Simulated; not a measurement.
# GaHSnBa, r2SCAN: a self-consistent calculation at fixed positions

Program: an electronic-structure code (development build), plane waves with its own PAW datasets. The cell is strained, with displaced atoms. It was generated, and needn't be a real material.

## Input

Lengths are in Å, energies in eV and positions fractional. Keys for the starting density, mixing and convergence are left out.

```yaml
crystal:
  lattice:
    - [4.393446, -0.020436, 0.028659]
    - [-2.214421, 4.101443, 0.030337]
    - [0.033867, 0.060948, 5.394648]
  atoms:
    - { symbol: Ga, position: [0.659113, 0.329962, 0.617933] }
    - { symbol: H, position: [0.664149, 0.322314, 0.909049] }
    - { symbol: Sn, position: [0.305978, 0.674907, 0.470519] }
    - { symbol: Ba, position: [0.985098, 0.002257, 0.008785] }
kpoints:
  mp_grid: { grid: [5, 5, 4], shift: [0.5, 0.5, 0.0] }
magnetization:
  spin_polarized: false
scf:
  occupations: { method: methfessel_paxton, width: 0.2939 }
  lower_state_search: "off"
hamiltonian:
  pseudopotentials: { kind: paw }
  xc: r2scan
basis:
  ecutwfc: 500
```

## Result

- Free energy: -15811.5742 eV per cell, -3952.8936 eV per atom (its zero depends on the PAW datasets)
- Energy extrapolated to zero smearing: -15811.5746 eV per cell
- Valence electrons: 38
- k-points at the start of the run: 51
- Spin: not polarised

Electrons near each atom are the smooth valence density's integral over a sphere (radii in Å: Ga 1.40, H 0.66, Sn 1.40, Ba 1.40). The spheres may overlap, only waves up to 11 Å⁻¹ are summed, and the values aren't ionic charges.

| Atom | Electrons |
|---|---|
| Ga 1 | 12.23 |
| H 2 | 0.72 |
| Sn 3 | 12.34 |
| Ba 4 | 7.36 |

Long-wave Fourier components of the smooth valence density, as the integral over the cell of the density times exp(-iG·r), in electrons:

| h k l | d, Å | Re | Im |
|---|---|---|---|
| 0 0 1 | 5.393 | -12.3 | 5.67 |
| 0 1 0 | 4.090 | -4.83 | -0.86 |
| 1 -1 0 | 3.885 | -7.19 | -1.87 |
| 1 0 0 | 3.856 | -4.51 | 0.47 |
| 0 1 1 | 3.295 | 18.6 | -4.93 |
| 0 1 -1 | 3.225 | 3.37 | 0.59 |
| 1 0 1 | 3.170 | 2.87 | -0.29 |
| 1 -1 1 | 3.154 | 19.4 | -2.54 |
| 1 -1 -1 | 3.151 | 5.21 | 2.12 |
| 1 0 -1 | 3.105 | 16.9 | 6.09 |
| 0 0 2 | 2.697 | 10.5 | -5.55 |
| 1 -2 0 | 2.326 | 16.2 | 1.90 |
| 1 1 0 | 2.307 | 16.2 | 1.46 |
| 0 1 2 | 2.275 | -9.41 | 6.40 |

This state isn't known to be the ground state.
